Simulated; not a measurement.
# Pd2Br4, LDA: a self-consistent calculation at fixed positions

Program: an electronic-structure code (development build), plane waves with its own PAW datasets. The cell is a known structure type with other elements put in, at an estimated volume. It was generated, and needn't be a real material.

## Input

Lengths are in Å, energies in eV and positions fractional. Keys for the starting density, mixing and convergence are left out.

```yaml
crystal:
  lattice:
    - [2.20204344, 3.22997761, 0.0]
    - [2.20204344, -3.22997761, 0.0]
    - [0.0, 0.0, -11.74108585]
  atoms:
    - { symbol: Pd, position: [0.334, 0.666, 0.0] }
    - { symbol: Pd, position: [0.666, 0.334, 0.5] }
    - { symbol: Br, position: [0.056, 0.944, 0.868] }
    - { symbol: Br, position: [0.944, 0.056, 0.368] }
    - { symbol: Br, position: [0.389, 0.611, 0.632] }
    - { symbol: Br, position: [0.611, 0.389, 0.132] }
kpoints:
  mp_grid: { grid: [5, 5, 2], shift: [0.5, 0.5, 0.5] }
magnetization:
  spin_polarized: false
scf:
  occupations: { method: methfessel_paxton, width: 0.0694 }
  lower_state_search: "off"
hamiltonian:
  pseudopotentials: { kind: paw }
  xc: lda
basis:
  ecutwfc: 420
```

## Result

- Free energy: -24464.2372 eV per cell, -4077.3729 eV per atom (its zero depends on the PAW datasets)
- Energy extrapolated to zero smearing: -24464.2372 eV per cell
- Valence electrons: 64
- k-points at the start of the run: 9
- Spin: not polarised

Electrons near each atom are the smooth valence density's integral over a sphere (radii in Å: Pd 1.40, Br 1.40). The spheres may overlap, only waves up to 11 Å⁻¹ are summed, and the values aren't ionic charges.

| Atom | Electrons |
|---|---|
| Pd 1 | 17.14 |
| Pd 2 | 17.14 |
| Br 3 | 6.00 |
| Br 4 | 6.00 |
| Br 5 | 6.01 |
| Br 6 | 6.01 |

Long-wave Fourier components of the smooth valence density, as its integral over the cell times exp(-iG·r), in electrons:

| h k l | d, Å | Re | Im |
|---|---|---|---|
| 0 0 2 | 5.870 | 29.7 | 0.00 |
| 0 1 0 | 3.639 | -12.0 | 0.00 |
| 1 0 0 | 3.639 | -12.0 | 0.00 |
| 0 1 1 | 3.476 | -5.13 | 20.7 |
| 0 1 -1 | 3.476 | 5.13 | 20.7 |
| 1 0 1 | 3.476 | 5.13 | -20.7 |
| 1 0 -1 | 3.476 | -5.13 | -20.7 |
| 1 -1 0 | 3.230 | -6.07 | 0.00 |
| 1 -1 1 | 3.114 | -1.46 | 14.1 |
| 1 -1 -1 | 3.114 | 1.46 | 14.1 |
| 0 1 2 | 3.093 | -12.0 | 9.99 |
| 0 1 -2 | 3.093 | -12.0 | -9.99 |
| 1 0 2 | 3.093 | -12.0 | 9.99 |
| 1 0 -2 | 3.093 | -12.0 | -9.99 |

This state isn't known to be the ground state.
